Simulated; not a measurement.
# KMgF3, a composed functional: a self-consistent calculation at fixed positions

Program: an electronic-structure code (development build), plane waves with its own PAW datasets. The cell is a known structure type with other elements put in, at an estimated volume, with no exact symmetry. It was generated, and needn't be a real material.

## Input

Lengths are in Å, energies in eV and positions fractional. Keys for the starting density, mixing and convergence are left out.

```yaml
crystal:
  lattice:
    - [4.02453703, 0.0001426, -0.00385631]
    - [0.0001426, 4.02516407, -0.00052287]
    - [-0.00385631, -0.00052287, 4.01689722]
  atoms:
    - { symbol: K, position: [0.503632, 0.453132, 0.530447] }
    - { symbol: Mg, position: [0.99498, 0.94457, 0.967113] }
    - { symbol: F, position: [0.458793, 0.995879, 0.017265] }
    - { symbol: F, position: [0.97523, 0.461898, 0.990063] }
    - { symbol: F, position: [0.981873, 0.988234, 0.5096] }
kpoints:
  mp_grid: { grid: [5, 5, 5], shift: [0.5, 0.5, 0.0] }
magnetization:
  spin_polarized: false
scf:
  occupations: { method: fermi_dirac }
  lower_state_search: "off"
hamiltonian:
  pseudopotentials: { kind: paw }
  xc: { exchange: { pbe: 0.84, b88: 0.16 }, correlation: pbesol }
basis:
  ecutwfc: 420
```

## Result

- Free energy: -5906.0729 eV per cell, -1181.2146 eV per atom (its zero depends on the PAW datasets)
- Energy extrapolated to zero smearing: -5906.0729 eV per cell
- Valence electrons: 40
- k-points at the start of the run: 63
- Spin: not polarised

Electrons near each atom are the smooth valence density's integral over a sphere (radii in Å: K 1.40, Mg 1.40, F 0.96). The spheres may overlap, only waves up to 11 Å⁻¹ are summed, and the values aren't ionic charges.

| Atom | Electrons |
|---|---|
| K 1 | 7.87 |
| Mg 2 | 9.98 |
| F 3 | 6.76 |
| F 4 | 6.76 |
| F 5 | 6.76 |

Long-wave Fourier components of the smooth valence density, as its integral over the cell times exp(-iG·r), in electrons:

| h k l | d, Å | Re | Im |
|---|---|---|---|
| 0 1 0 | 4.025 | 7.78 | 0.00 |
| 1 0 0 | 4.024 | 7.92 | 0.45 |
| 0 0 1 | 4.017 | 7.73 | 2.91 |
| 1 1 0 | 2.846 | 6.21 | 1.26 |
| 1 -1 0 | 2.846 | 5.92 | -4.27 |
| 1 0 -1 | 2.846 | 6.59 | -2.82 |
| 0 1 -1 | 2.844 | 5.80 | 2.26 |
| 0 1 1 | 2.843 | 5.50 | 2.05 |
| 1 0 1 | 2.840 | 5.96 | 0.69 |
| 1 1 -1 | 2.324 | -10.4 | -5.08 |
| 1 -1 -1 | 2.323 | -11.9 | -4.07 |
| 1 -1 1 | 2.321 | -11.0 | 0.75 |
| 1 1 1 | 2.321 | -11.9 | -0.27 |
| 0 2 0 | 2.013 | 18.6 | 8.05 |

This state isn't known to be the ground state.
